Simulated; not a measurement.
# CO4, PBE: a self-consistent calculation at fixed positions

Program: an electronic-structure code (development build), plane waves with its own PAW datasets. The system is an isolated atom, molecule or cluster in a periodic box.

## Input

Lengths are in Å, energies in eV and positions fractional. Keys for the starting density, mixing and convergence are left out.

```yaml
crystal:
  lattice:
    - [11.668551, 0.0, 0.0]
    - [0.0, 11.668551, 0.0]
    - [0.0, 0.0, 11.668551]
  atoms:
    - { symbol: C, position: [0.5, 0.5, 0.5] }
    - { symbol: O, position: [0.557895511, 0.557895511, 0.557895511] }
    - { symbol: O, position: [0.557895511, 0.442104489, 0.442104489] }
    - { symbol: O, position: [0.442104489, 0.557895511, 0.442104489] }
    - { symbol: O, position: [0.442104489, 0.442104489, 0.557895511] }
kpoints:
  mp_grid: { grid: [1, 1, 1], shift: [0.0, 0.0, 0.0] }
magnetization:
  spin_polarized: false
scf:
  occupations: { method: gaussian, width: 0.043 }
  lower_state_search: "off"
hamiltonian:
  pseudopotentials: { kind: paw }
  xc: pbe
basis:
  ecutwfc: 420
```

## Result

- Free energy: -2504.0571 eV per cell, -500.8114 eV per atom (its zero depends on the PAW datasets)
- Energy extrapolated to zero smearing: -2504.0239 eV per cell
- Valence electrons: 28
- k-points at the start of the run: 1
- Spin: not polarised

Electrons near each atom are the smooth valence density's integral over a sphere (radii in Å: C 1.06, O 0.95). The spheres may overlap, only waves up to 11 Å⁻¹ are summed, and the values aren't ionic charges.

| Atom | Electrons |
|---|---|
| C 1 | 9.16 |
| O 2 | 5.91 |
| O 3 | 5.91 |
| O 4 | 5.91 |
| O 5 | 5.91 |

Long-wave Fourier components of the smooth valence density, as its integral over the cell times exp(-iG·r), in electrons:

| h k l | d, Å | Re | Im |
|---|---|---|---|
| 0 0 1 | 11.669 | -25.7 | 0.00 |
| 0 1 0 | 11.669 | -25.7 | 0.00 |
| 1 0 0 | 11.669 | -25.7 | 0.00 |
| 0 1 1 | 8.251 | 23.6 | 0.00 |
| 0 1 -1 | 8.251 | 23.6 | 0.00 |
| 1 0 1 | 8.251 | 23.6 | 0.00 |
| 1 0 -1 | 8.251 | 23.6 | 0.00 |
| 1 1 0 | 8.251 | 23.6 | 0.00 |
| 1 -1 0 | 8.251 | 23.6 | 0.00 |
| 1 1 1 | 6.737 | -21.7 | -1.05 |
| 1 1 -1 | 6.737 | -21.7 | 1.05 |
| 1 -1 1 | 6.737 | -21.7 | 1.05 |
| 1 -1 -1 | 6.737 | -21.7 | -1.05 |
| 0 0 2 | 5.834 | 19.6 | 0.00 |

This state isn't known to be the ground state.
